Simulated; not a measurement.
# TlAlF4, r2SCAN0: a self-consistent calculation at fixed positions

Program: an electronic-structure code (development build), plane waves with its own PAW datasets. The cell matches entry 1010158 of the Crystallography Open Database, at 1.031 times its volume per atom.

## Input

Lengths are in Å, energies in eV and positions fractional. Keys for the starting density, mixing and convergence are left out.

```yaml
crystal:
  lattice:
    - [3.647136, 0.0, 0.0]
    - [0.0, 3.647136, 0.0]
    - [0.0, 0.0, 6.435528]
  atoms:
    - { symbol: Tl, position: [0.0, 0.0, 0.0] }
    - { symbol: Al, position: [0.5, 0.5, 0.5] }
    - { symbol: F, position: [0.5, 0.0, 0.5] }
    - { symbol: F, position: [0.0, 0.5, 0.5] }
    - { symbol: F, position: [0.5, 0.5, 0.215] }
    - { symbol: F, position: [0.5, 0.5, 0.785] }
kpoints:
  mp_grid: { grid: [3, 3, 2], shift: [0, 0, 0] }
magnetization:
  spin_polarized: false
scf:
  occupations: { method: fermi_dirac, width: 0.0444 }
hamiltonian:
  pseudopotentials: { kind: paw }
  xc: r2scan0
basis:
  ecutwfc: 500
```

## Result

The hybrid ran on the mesh above. Its free energy and density were then corrected to a 5×5×3 mesh, by adding the change that an r2SCAN run showed between the two meshes.

- Free energy: -15241.4378 eV per cell, -2540.2396 eV per atom (its zero depends on the PAW datasets)
- Valence electrons: 44
- k-points at the start of the run: 6
- Spin: not polarised

Electrons near each atom are the smooth valence density's integral over a sphere (radii in Å: Tl 1.40, Al 1.40, F 0.96). The spheres may overlap, only waves up to 11 Å⁻¹ are summed, and the values aren't ionic charges.

| Atom | Electrons |
|---|---|
| Tl 1 | 11.09 |
| Al 2 | 4.28 |
| F 3 | 6.86 |
| F 4 | 6.86 |
| F 5 | 6.78 |
| F 6 | 6.78 |

Long-wave Fourier components of the smooth valence density, as its integral over the cell times exp(-iG·r), in electrons:

| h k l | d, Å | Re | Im |
|---|---|---|---|
| 0 0 1 | 6.436 | -1.36 | 0.00 |
| 0 1 0 | 3.647 | -4.58 | 0.00 |
| 1 0 0 | 3.647 | -4.58 | 0.00 |
| 0 0 2 | 3.218 | 8.91 | 0.00 |
| 0 1 1 | 3.173 | 5.29 | 0.00 |
| 0 1 -1 | 3.173 | 5.29 | 0.00 |
| 1 0 1 | 3.173 | 5.29 | 0.00 |
| 1 0 -1 | 3.173 | 5.29 | 0.00 |
| 1 1 0 | 2.579 | 5.99 | 0.00 |
| 1 -1 0 | 2.579 | 5.99 | 0.00 |
| 0 1 2 | 2.413 | 14.0 | 0.00 |
| 0 1 -2 | 2.413 | 14.0 | 0.00 |
| 1 0 2 | 2.413 | 14.0 | 0.00 |
| 1 0 -2 | 2.413 | 14.0 | 0.00 |

This state isn't known to be the ground state.
